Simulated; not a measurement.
# HfNiSn, a composed functional: a self-consistent calculation at fixed positions

Program: an electronic-structure code (development build), plane waves with its own PAW datasets. The cell is a slab in vacuum. It was generated, and needn't be a real material.

## Input

Lengths are in Å, energies in eV and positions fractional. Keys for the starting density, mixing and convergence are left out.

```yaml
crystal:
  lattice:
    - [4.389163, 0.0, 0.0]
    - [-2.119324, 3.742847, 0.0]
    - [0.0, 0.0, 18.67745121]
  atoms:
    - { symbol: Hf, position: [0.899435, 0.090199, 0.45509422] }
    - { symbol: Ni, position: [0.200836, 0.730117, 0.54490579] }
    - { symbol: Sn, position: [0.545437, 0.388296, 0.49778955] }
kpoints:
  mp_grid: { grid: [5, 5, 1], shift: [0.5, 0.5, 0.0] }
magnetization:
  spin_polarized: false
scf:
  occupations: { method: fermi_dirac }
  lower_state_search: "off"
hamiltonian:
  pseudopotentials: { kind: paw }
  xc: { exchange: r2scan, correlation: pbesol }
efield:
  axis: 3
  dipole_correction: true
basis:
  ecutwfc: 500
```

## Result

- Free energy: -27638.6608 eV per cell, -9212.8869 eV per atom (its zero depends on the PAW datasets)
- Energy extrapolated to zero smearing: -27638.6219 eV per cell
- Valence electrons: 58
- k-points at the start of the run: 13
- Spin: not polarised

Electrons near each atom are the smooth valence density's integral over a sphere (radii in Å: Hf 1.40, Ni 1.38, Sn 1.40). The spheres may overlap, only waves up to 11 Å⁻¹ are summed, and the values aren't ionic charges.

| Atom | Electrons |
|---|---|
| Hf 1 | 23.97 |
| Ni 2 | 17.37 |
| Sn 3 | 12.73 |

Long-wave Fourier components of the smooth valence density, as its integral over the cell times exp(-iG·r), in electrons:

| h k l | d, Å | Re | Im |
|---|---|---|---|
| 0 0 1 | 18.677 | -55.6 | -2.33 |
| 0 0 2 | 9.339 | 48.8 | 4.19 |
| 0 0 3 | 6.226 | -38.8 | -5.32 |
| 0 0 4 | 4.669 | 27.2 | 5.71 |
| 1 0 0 | 3.819 | 11.0 | 0.14 |
| 1 -1 0 | 3.753 | -2.17 | 7.34 |
| 0 1 0 | 3.743 | 7.17 | -2.02 |
| 1 0 1 | 3.742 | -3.08 | -3.08 |
| 1 0 -1 | 3.742 | -17.3 | 2.69 |
| 0 0 5 | 3.736 | -15.5 | -5.46 |
| 1 -1 1 | 3.679 | 7.46 | -12.8 |
| 1 -1 -1 | 3.679 | -3.61 | -0.69 |
| 0 1 1 | 3.670 | -13.6 | -2.74 |
| 0 1 -1 | 3.670 | 0.41 | 6.95 |

This state isn't known to be the ground state.
